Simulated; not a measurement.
# K2H2F4, PBE: a self-consistent calculation at fixed positions

Program: an electronic-structure code (development build), plane waves with its own PAW datasets. The cell is disordered. It was generated, and needn't be a real material.

## Input

Lengths are in Å, energies in eV and positions fractional. Keys for the starting density, mixing and convergence are left out.

```yaml
crystal:
  lattice:
    - [4.054188, 1.238011, 1.402719]
    - [-0.424796, 5.149709, -0.774838]
    - [0.285973, -1.499101, 5.958838]
  atoms:
    - { symbol: K, position: [0.09853, 0.379665, 0.273536] }
    - { symbol: K, position: [0.344349, 0.635811, 0.806924] }
    - { symbol: H, position: [0.011894, 0.122908, 0.852793] }
    - { symbol: H, position: [0.707628, 0.259274, 0.04514] }
    - { symbol: F, position: [0.806085, 0.938194, 0.269271] }
    - { symbol: F, position: [0.705771, 0.951472, 0.020426] }
    - { symbol: F, position: [0.776071, 0.547282, 0.01864] }
    - { symbol: F, position: [0.444562, 0.831469, 0.295608] }
kpoints:
  mp_grid: { grid: [5, 4, 4], shift: [0.5, 0.0, 0.0] }
magnetization:
  spin_polarized: false
scf:
  occupations: { method: fermi_dirac }
  lower_state_search: "off"
hamiltonian:
  pseudopotentials: { kind: paw }
  xc: pbe
basis:
  ecutwfc: 420
```

## Result

- Free energy: -6332.7159 eV per cell, -791.5895 eV per atom (its zero depends on the PAW datasets)
- Energy extrapolated to zero smearing: -6332.6332 eV per cell
- Valence electrons: 48
- k-points at the start of the run: 42
- Spin: not polarised

Electrons near each atom are the smooth valence density's integral over a sphere (radii in Å: K 1.40, H 0.66, F 0.96). The spheres may overlap, only waves up to 11 Å⁻¹ are summed, and the values aren't ionic charges.

| Atom | Electrons |
|---|---|
| K 1 | 7.83 |
| K 2 | 7.83 |
| H 3 | 0.52 |
| H 4 | 0.45 |
| F 5 | 6.62 |
| F 6 | 6.63 |
| F 7 | 6.61 |
| F 8 | 6.59 |

Long-wave Fourier components of the smooth valence density, as its integral over the cell times exp(-iG·r), in electrons:

| h k l | d, Å | Re | Im |
|---|---|---|---|
| 0 0 1 | 5.265 | 13.0 | -14.2 |
| 0 1 -1 | 4.669 | -1.44 | 11.0 |
| 0 1 0 | 4.602 | 0.47 | 10.9 |
| 1 0 0 | 4.097 | -2.00 | 7.34 |
| 1 0 1 | 4.042 | 5.63 | 6.91 |
| 1 1 0 | 3.639 | -5.83 | -0.85 |
| 1 -1 1 | 3.127 | 8.51 | 0.16 |
| 1 1 -1 | 3.035 | -1.26 | -10.9 |
| 1 1 1 | 2.954 | -2.45 | 11.9 |
| 0 1 -2 | 2.928 | 2.42 | -2.52 |
| 0 1 1 | 2.878 | -1.58 | -4.03 |
| 1 0 -1 | 2.773 | -5.87 | 12.3 |
| 1 0 2 | 2.721 | 5.44 | 10.4 |
| 1 -1 0 | 2.691 | -1.83 | 16.2 |

This state isn't known to be the ground state.
